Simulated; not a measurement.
# V2Cu4Se8K2, PBE: a self-consistent calculation at fixed positions

Program: an electronic-structure code (development build), plane waves with its own PAW datasets. The cell matches entry 2009345 of the Crystallography Open Database, at 0.981 times its volume per atom.

## Input

Lengths are in Å, energies in eV and positions fractional. Keys for the starting density, mixing and convergence are left out.

```yaml
crystal:
  lattice:
    - [-7.533066, 0.0, 0.0]
    - [0.0, 0.0, 5.530622]
    - [0.0, 9.184313, 2.765311]
  atoms:
    - { symbol: V, position: [0.75, 0.8595, 0.781] }
    - { symbol: V, position: [0.25, 0.6405, 0.219] }
    - { symbol: Cu, position: [0.75, 0.35993, 0.78214] }
    - { symbol: Cu, position: [0.25, 0.14207, 0.21786] }
    - { symbol: Cu, position: [0.5, 0.72943, 0.0] }
    - { symbol: Cu, position: [0.0, 0.72943, 0.0] }
    - { symbol: Se, position: [0.75, 0.99906, 0.99034] }
    - { symbol: Se, position: [0.25, 0.9894, 0.00966] }
    - { symbol: Se, position: [0.49807, 0.62325, 0.77642] }
    - { symbol: Se, position: [0.50193, 0.39967, 0.22358] }
    - { symbol: Se, position: [0.00193, 0.62325, 0.77642] }
    - { symbol: Se, position: [0.99807, 0.39967, 0.22358] }
    - { symbol: Se, position: [0.75, 0.19442, 0.57836] }
    - { symbol: Se, position: [0.25, 0.77278, 0.42164] }
    - { symbol: K, position: [0.75, 0.80635, 0.3683] }
    - { symbol: K, position: [0.25, 0.17465, 0.6317] }
kpoints:
  mp_grid: { grid: [3, 4, 2], shift: [0.5, 0.5, 0.0] }
magnetization:
  spin_polarized: false
scf:
  occupations: { method: fermi_dirac }
  lower_state_search: "off"
hamiltonian:
  pseudopotentials: { kind: paw }
  xc: pbe
basis:
  ecutwfc: 420
```

## Result

- Free energy: -79164.8005 eV per cell, -4947.8000 eV per atom (its zero depends on the PAW datasets)
- Energy extrapolated to zero smearing: -79164.7949 eV per cell
- Valence electrons: 248
- k-points at the start of the run: 8
- Spin: not polarised

Electrons near each atom are the smooth valence density's integral over a sphere (radii in Å: V 1.40, Cu 1.40, Se 1.40, K 1.40). The spheres may overlap, only waves up to 11 Å⁻¹ are summed, and the values aren't ionic charges.

| Atom | Electrons |
|---|---|
| V 1 | 12.63 |
| V 2 | 12.63 |
| Cu 3 | 18.79 |
| Cu 4 | 18.79 |
| Cu 5 | 18.79 |
| Cu 6 | 18.79 |
| Se 7 | 15.22 |
| Se 8 | 15.22 |
| Se 9 | 15.17 |
| Se 10 | 15.17 |
| Se 11 | 15.17 |
| Se 12 | 15.17 |
| Se 13 | 15.14 |
| Se 14 | 15.14 |
| K 15 | 7.79 |
| K 16 | 7.79 |

Long-wave Fourier components of the smooth valence density, as its integral over the cell times exp(-iG·r), in electrons:

| h k l | d, Å | Re | Im |
|---|---|---|---|
| 0 0 1 | 9.184 | 51.3 | 0.00 |
| 1 0 1 | 5.824 | -60.2 | 0.00 |
| 1 0 -1 | 5.824 | 60.2 | 0.00 |
| 0 1 0 | 5.296 | -6.83 | 29.6 |
| 0 1 1 | 5.296 | -6.83 | 29.6 |
| 0 0 2 | 4.592 | -26.9 | 0.00 |
| 1 1 0 | 4.332 | 14.6 | -5.99 |
| 1 1 1 | 4.332 | -14.6 | 5.99 |
| 1 -1 0 | 4.332 | -14.6 | -5.99 |
| 1 -1 -1 | 4.332 | 14.6 | 5.99 |
| 0 1 2 | 4.104 | 18.4 | 34.3 |
| 0 1 -1 | 4.104 | 18.5 | 34.3 |
| 1 0 2 | 3.921 | -14.0 | 0.00 |
| 1 0 -2 | 3.921 | 14.0 | 0.00 |

This state isn't known to be the ground state.
